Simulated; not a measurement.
# F6Be2KCr, r2SCAN: a self-consistent calculation at fixed positions

Program: an electronic-structure code (development build), plane waves with its own PAW datasets. The cell is a known structure type with other elements put in, at an estimated volume. It was generated, and needn't be a real material.

## Input

Lengths are in Å, energies in eV and positions fractional. Keys for the starting density, mixing and convergence are left out.

```yaml
crystal:
  lattice:
    - [0.0, 3.821668, 3.821668]
    - [3.821668, 0.0, 3.821668]
    - [3.821668, 3.821668, 0.0]
  atoms:
    - { symbol: F, position: [0.78, 0.22, 0.22] }
    - { symbol: F, position: [0.22, 0.78, 0.22] }
    - { symbol: F, position: [0.22, 0.78, 0.78] }
    - { symbol: F, position: [0.78, 0.22, 0.78] }
    - { symbol: F, position: [0.22, 0.22, 0.78] }
    - { symbol: F, position: [0.78, 0.78, 0.22] }
    - { symbol: Be, position: [0.25, 0.25, 0.25] }
    - { symbol: Be, position: [0.75, 0.75, 0.75] }
    - { symbol: K, position: [0.5, 0.5, 0.5] }
    - { symbol: Cr, position: [0.0, 0.0, 0.0] }
kpoints:
  mp_grid: { grid: [4, 4, 4], shift: [0.0, 0.0, 0.0] }
magnetization:
  spin_polarized: false
scf:
  occupations: { method: fermi_dirac, width: 0.0307 }
  lower_state_search: "off"
hamiltonian:
  pseudopotentials: { kind: paw }
  xc: r2scan
basis:
  ecutwfc: 500
```

## Result

- Free energy: -9963.2013 eV per cell, -996.3201 eV per atom (its zero depends on the PAW datasets)
- Energy extrapolated to zero smearing: -9963.1903 eV per cell
- Valence electrons: 69
- k-points at the start of the run: 8
- Spin: not polarised

Electrons near each atom are the smooth valence density's integral over a sphere (radii in Å: F 0.96, Be 1.31, K 1.40, Cr 1.40). The spheres may overlap, only waves up to 11 Å⁻¹ are summed, and the values aren't ionic charges.

| Atom | Electrons |
|---|---|
| F 1 | 6.86 |
| F 2 | 6.86 |
| F 3 | 6.86 |
| F 4 | 6.86 |
| F 5 | 6.86 |
| F 6 | 6.86 |
| Be 7 | 1.03 |
| Be 8 | 1.03 |
| K 9 | 8.53 |
| Cr 10 | 18.43 |

Long-wave Fourier components of the smooth valence density, as its integral over the cell times exp(-iG·r), in electrons:

| h k l | d, Å | Re | Im |
|---|---|---|---|
| 1 1 1 | 4.413 | 11.5 | 0.00 |
| 0 1 0 | 4.413 | 11.5 | 0.00 |
| 1 0 0 | 4.413 | 11.5 | 0.00 |
| 0 0 1 | 4.413 | 11.5 | 0.00 |
| 0 1 1 | 3.822 | 28.2 | 0.00 |
| 1 0 1 | 3.822 | 28.2 | 0.00 |
| 1 1 0 | 3.822 | 28.2 | 0.00 |
| 1 1 2 | 2.702 | 4.84 | 0.00 |
| 1 2 1 | 2.702 | 4.84 | 0.00 |
| 1 -1 0 | 2.702 | 4.84 | 0.00 |
| 2 1 1 | 2.702 | 4.84 | 0.00 |
| 0 1 -1 | 2.702 | 4.84 | 0.00 |
| 1 0 -1 | 2.702 | 4.84 | 0.00 |
| 0 1 2 | 2.305 | 2.34 | 0.00 |

This state isn't known to be the ground state.
